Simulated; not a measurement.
# Li2O4, PBE: a self-consistent calculation at fixed positions

Program: an electronic-structure code (development build), plane waves with its own PAW datasets. The cell matches entry 1514090 of the Crystallography Open Database, at 1.016 times its volume per atom.

## Input

Lengths are in Å, energies in eV and positions fractional. Keys for the starting density, mixing and convergence are left out.

```yaml
crystal:
  lattice:
    - [4.013484, 0.0, 0.0]
    - [0.0, 4.90324686, 0.0]
    - [0.0, 0.0, 2.9769354]
  atoms:
    - { symbol: Li, position: [0.0, 0.0, 0.0] }
    - { symbol: Li, position: [0.5, 0.5, 0.5] }
    - { symbol: O, position: [0.133, 0.4156, 0.0] }
    - { symbol: O, position: [0.867, 0.5844, 0.0] }
    - { symbol: O, position: [0.633, 0.0844, 0.5] }
    - { symbol: O, position: [0.367, 0.9156, 0.5] }
kpoints:
  mp_grid: { grid: [5, 4, 6], shift: [0.5, 0.5, 0.5] }
magnetization:
  spin_polarized: false
scf:
  occupations: { method: fermi_dirac }
  lower_state_search: "off"
hamiltonian:
  pseudopotentials: { kind: paw }
  xc: pbe
basis:
  ecutwfc: 420
```

## Result

- Free energy: -2674.6794 eV per cell, -445.7799 eV per atom (its zero depends on the PAW datasets)
- Energy extrapolated to zero smearing: -2674.5950 eV per cell
- Valence electrons: 30
- k-points at the start of the run: 18
- Spin: not polarised

Electrons near each atom are the smooth valence density's integral over a sphere (radii in Å: Li 1.40, O 0.95). The spheres may overlap, only waves up to 11 Å⁻¹ are summed, and the values aren't ionic charges.

| Atom | Electrons |
|---|---|
| Li 1 | 3.18 |
| Li 2 | 3.18 |
| O 3 | 5.72 |
| O 4 | 5.72 |
| O 5 | 5.72 |
| O 6 | 5.72 |

Long-wave Fourier components of the smooth valence density, as its integral over the cell times exp(-iG·r), in electrons:

| h k l | d, Å | Re | Im |
|---|---|---|---|
| 1 1 0 | 3.106 | -6.18 | 0.00 |
| 1 -1 0 | 3.106 | -6.18 | 0.00 |
| 0 1 1 | 2.545 | -9.62 | 0.00 |
| 0 1 -1 | 2.545 | -9.62 | 0.00 |
| 0 2 0 | 2.452 | 10.3 | 0.00 |
| 1 0 1 | 2.391 | 12.8 | 0.00 |
| 1 0 -1 | 2.391 | 12.8 | 0.00 |
| 1 1 1 | 2.149 | -4.83 | 0.00 |
| 1 1 -1 | 2.149 | -4.83 | 0.00 |
| 1 -1 1 | 2.149 | 4.83 | 0.00 |
| 1 -1 -1 | 2.149 | 4.83 | 0.00 |
| 1 2 0 | 2.092 | 8.23 | 0.00 |
| 1 -2 0 | 2.092 | -8.23 | 0.00 |
| 2 0 0 | 2.007 | 1.39 | 0.00 |

This state isn't known to be the ground state.
